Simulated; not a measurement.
# Ba2Zr2F12, r2SCAN: a self-consistent calculation at fixed positions

Program: an electronic-structure code (development build), plane waves with its own PAW datasets. The cell is strained, with displaced atoms. It was generated, and needn't be a real material.

## Input

Lengths are in Å, energies in eV and positions fractional. Keys for the starting density, mixing and convergence are left out.

```yaml
crystal:
  lattice:
    - [3.908021, 5.787761, -0.012042]
    - [3.936848, -5.807257, 0.041215]
    - [-0.020932, 0.025843, -5.603092]
  atoms:
    - { symbol: Ba, position: [0.2458, 0.745645, 0.582834] }
    - { symbol: Ba, position: [0.742814, 0.244411, 0.435905] }
    - { symbol: Zr, position: [0.253101, 0.230119, 0.004042] }
    - { symbol: Zr, position: [0.725931, 0.768371, 0.989886] }
    - { symbol: F, position: [0.413324, 0.58224, 0.853519] }
    - { symbol: F, position: [0.015608, 0.903663, 0.863983] }
    - { symbol: F, position: [0.561614, 0.44074, 0.147099] }
    - { symbol: F, position: [0.944492, 0.077418, 0.157814] }
    - { symbol: F, position: [0.706851, 0.963006, 0.721545] }
    - { symbol: F, position: [0.812213, 0.589304, 0.758682] }
    - { symbol: F, position: [0.918976, 0.697419, 0.225995] }
    - { symbol: F, position: [0.550364, 0.811637, 0.209835] }
    - { symbol: F, position: [0.335728, 0.080465, 0.231561] }
    - { symbol: F, position: [0.188926, 0.446345, 0.226976] }
    - { symbol: F, position: [0.071432, 0.336317, 0.707174] }
    - { symbol: F, position: [0.406723, 0.192058, 0.753401] }
kpoints:
  mp_grid: { grid: [3, 3, 3], shift: [0.0, 0.5, 0.5] }
magnetization:
  spin_polarized: false
scf:
  occupations: { method: fermi_dirac }
  lower_state_search: "off"
hamiltonian:
  pseudopotentials: { kind: paw }
  xc: r2scan
basis:
  ecutwfc: 500
```

## Result

- Free energy: -30065.1034 eV per cell, -1879.0690 eV per atom (its zero depends on the PAW datasets)
- Energy extrapolated to zero smearing: -30065.1034 eV per cell
- Valence electrons: 128
- k-points at the start of the run: 14
- Spin: not polarised

Electrons near each atom are the smooth valence density's integral over a sphere (radii in Å: Ba 1.40, Zr 1.40, F 0.96). The spheres may overlap, only waves up to 11 Å⁻¹ are summed, and the values aren't ionic charges.

| Atom | Electrons |
|---|---|
| Ba 1 | 7.29 |
| Ba 2 | 7.31 |
| Zr 3 | 10.38 |
| Zr 4 | 10.52 |
| F 5 | 6.77 |
| F 6 | 6.81 |
| F 7 | 6.76 |
| F 8 | 6.77 |
| F 9 | 6.76 |
| F 10 | 6.77 |
| F 11 | 6.74 |
| F 12 | 6.84 |
| F 13 | 6.81 |
| F 14 | 6.73 |
| F 15 | 6.72 |
| F 16 | 6.83 |

Long-wave Fourier components of the smooth valence density, as its integral over the cell times exp(-iG·r), in electrons:

| h k l | d, Å | Re | Im |
|---|---|---|---|
| 0 1 0 | 6.512 | 1.14 | 1.82 |
| 1 0 0 | 6.482 | -0.75 | 0.11 |
| 1 -1 0 | 5.797 | 23.6 | 3.29 |
| 0 0 1 | 5.603 | 23.8 | 0.54 |
| 0 1 -1 | 4.271 | 3.23 | 5.13 |
| 1 0 -1 | 4.241 | -1.52 | -3.23 |
| 1 0 1 | 4.237 | -3.53 | 1.69 |
| 0 1 1 | 4.224 | -1.32 | 3.94 |
| 1 -1 1 | 4.047 | 33.0 | -0.89 |
| 1 -1 -1 | 4.010 | 35.0 | -0.98 |
| 1 1 0 | 3.922 | -16.9 | 4.89 |
| 1 -2 0 | 3.474 | 3.38 | -1.91 |
| 2 -1 0 | 3.460 | 1.25 | 2.14 |
| 0 2 0 | 3.256 | -8.07 | -3.09 |

This state isn't known to be the ground state.
